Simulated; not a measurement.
# Co2TbGe2, RPBE: a self-consistent calculation at fixed positions

Program: an electronic-structure code (development build), plane waves with its own PAW datasets. The cell is a known structure type with other elements put in, at an estimated volume. It was generated, and needn't be a real material.

## Input

Lengths are in Å, energies in eV and positions fractional. Keys for the starting density, mixing and convergence are left out.

```yaml
crystal:
  lattice:
    - [0.0, 3.997569, 0.0]
    - [3.997569, 0.0, 0.0]
    - [1.998784, 1.998784, -5.004249]
  atoms:
    - { symbol: Co, position: [0.75, 0.25, 0.5] }
    - { symbol: Co, position: [0.25, 0.75, 0.5] }
    - { symbol: Tb, position: [0.0, 0.0, 0.0] }
    - { symbol: Ge, position: [0.38, 0.38, 0.24] }
    - { symbol: Ge, position: [0.62, 0.62, 0.76] }
kpoints:
  mp_grid: { grid: [5, 5, 4], shift: [0.5, 0.5, 0.5] }
magnetization:
  spin_polarized: false
scf:
  occupations: { method: fermi_dirac }
  lower_state_search: "off"
hamiltonian:
  pseudopotentials: { kind: paw }
  xc: rpbe
basis:
  ecutwfc: 420
```

## Result

- Free energy: -28815.7885 eV per cell, -5763.1577 eV per atom (its zero depends on the PAW datasets)
- Energy extrapolated to zero smearing: -28815.3433 eV per cell
- Valence electrons: 81
- k-points at the start of the run: 30
- Spin: not polarised

Electrons near each atom are the smooth valence density's integral over a sphere (radii in Å: Co 1.39, Tb 1.40, Ge 1.40). The spheres may overlap, only waves up to 11 Å⁻¹ are summed, and the values aren't ionic charges.

| Atom | Electrons |
|---|---|
| Co 1 | 16.79 |
| Co 2 | 16.79 |
| Tb 3 | 16.87 |
| Ge 4 | 13.36 |
| Ge 5 | 13.36 |

Long-wave Fourier components of the smooth valence density, as its integral over the cell times exp(-iG·r), in electrons:

| h k l | d, Å | Re | Im |
|---|---|---|---|
| 0 0 1 | 5.004 | -13.3 | 0.00 |
| 0 1 0 | 3.712 | -2.28 | 0.00 |
| 0 1 1 | 3.712 | -2.28 | 0.00 |
| 1 0 0 | 3.712 | -2.28 | 0.00 |
| 1 0 1 | 3.712 | -2.28 | 0.00 |
| 1 1 1 | 2.827 | 5.30 | 0.00 |
| 1 -1 0 | 2.827 | 5.30 | 0.00 |
| 0 1 2 | 2.561 | 21.3 | 0.00 |
| 0 1 -1 | 2.561 | 21.3 | 0.00 |
| 1 0 2 | 2.561 | 21.3 | 0.00 |
| 1 0 -1 | 2.561 | 21.3 | 0.00 |
| 0 0 2 | 2.502 | 15.3 | 0.00 |
| 1 1 0 | 2.461 | 33.2 | 0.00 |
| 1 -1 1 | 2.461 | 33.2 | 0.00 |

This state isn't known to be the ground state.
